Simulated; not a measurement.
# Ti2Al2B2, a composed functional: a self-consistent calculation at fixed positions

Program: an electronic-structure code (development build), plane waves with its own PAW datasets. The cell is a known structure type with other elements put in, then strained and with its atoms displaced. It was generated, and needn't be a real material.

## Input

Lengths are in Å, energies in eV and positions fractional. Keys for the starting density, mixing and convergence are left out.

```yaml
crystal:
  lattice:
    - [3.139215, -0.007132, 0.029763]
    - [1.585127, -7.04692, -0.050893]
    - [-0.028786, -0.029233, -2.958684]
  atoms:
    - { symbol: Ti, position: [0.40764, 0.175833, 0.76135], spin: 1.0 }
    - { symbol: Ti, position: [0.574996, 0.827196, 0.244262], spin: 1.0 }
    - { symbol: Al, position: [0.214598, 0.609775, 0.777885] }
    - { symbol: Al, position: [0.802164, 0.39591, 0.268033] }
    - { symbol: B, position: [0.958036, 0.067988, 0.265985] }
    - { symbol: B, position: [0.014345, 0.937187, 0.735004] }
kpoints:
  mp_grid: { grid: [4, 2, 4], shift: [0, 0, 0] }
magnetization:
  spin_polarized: true
scf:
  occupations: { method: fermi_dirac }
hamiltonian:
  pseudopotentials: { kind: paw }
  xc:
    exchange: pbe
    correlation: pbe
    exx: [{ coeff: 0.153, omega: 1.05 }, { coeff: 0.114 }]
basis:
  ecutwfc: 420
```

## Result

The hybrid ran on the mesh above. Its free energy and density were then corrected to a 6×3×6 mesh, by adding the change that a PBE run showed between the two meshes.

- Free energy: -6389.5885 eV per cell, -1064.9314 eV per atom (its zero depends on the PAW datasets)
- Valence electrons: 36
- k-points at the start of the run: 20
- Spin: collinear, with every site's spin moment under 0.01 μB

Electrons near each atom are the smooth valence density's integral over a sphere (radii in Å: Ti 1.40, Al 1.40, B 1.15). The spheres may overlap, only waves up to 11 Å⁻¹ are summed, and the values aren't ionic charges.

| Atom | Electrons |
|---|---|
| Ti 1 | 11.53 |
| Ti 2 | 11.53 |
| Al 3 | 2.58 |
| Al 4 | 2.56 |
| B 5 | 3.44 |
| B 6 | 3.44 |

Long-wave Fourier components of the smooth valence density, as its integral over the cell times exp(-iG·r), in electrons:

| h k l | d, Å | Re | Im |
|---|---|---|---|
| 0 1 0 | 7.042 | 11.2 | -0.11 |
| 0 2 0 | 3.521 | -6.78 | 0.09 |
| 1 1 0 | 3.067 | -9.21 | -0.40 |
| 1 0 0 | 3.061 | -9.68 | -0.47 |
| 0 0 1 | 2.958 | 0.53 | -0.02 |
| 0 1 1 | 2.746 | 10.7 | -0.23 |
| 0 1 -1 | 2.708 | -10.4 | -0.05 |
| 1 2 0 | 2.615 | 2.56 | 0.20 |
| 1 -1 0 | 2.604 | 2.10 | 0.26 |
| 0 3 0 | 2.347 | -10.8 | 0.29 |
| 0 2 1 | 2.287 | 7.40 | -0.29 |
| 0 2 -1 | 2.244 | -8.17 | -0.03 |
| 1 0 -1 | 2.152 | -5.93 | -0.43 |
| 1 1 -1 | 2.145 | 5.11 | 0.32 |

This state isn't known to be the ground state.
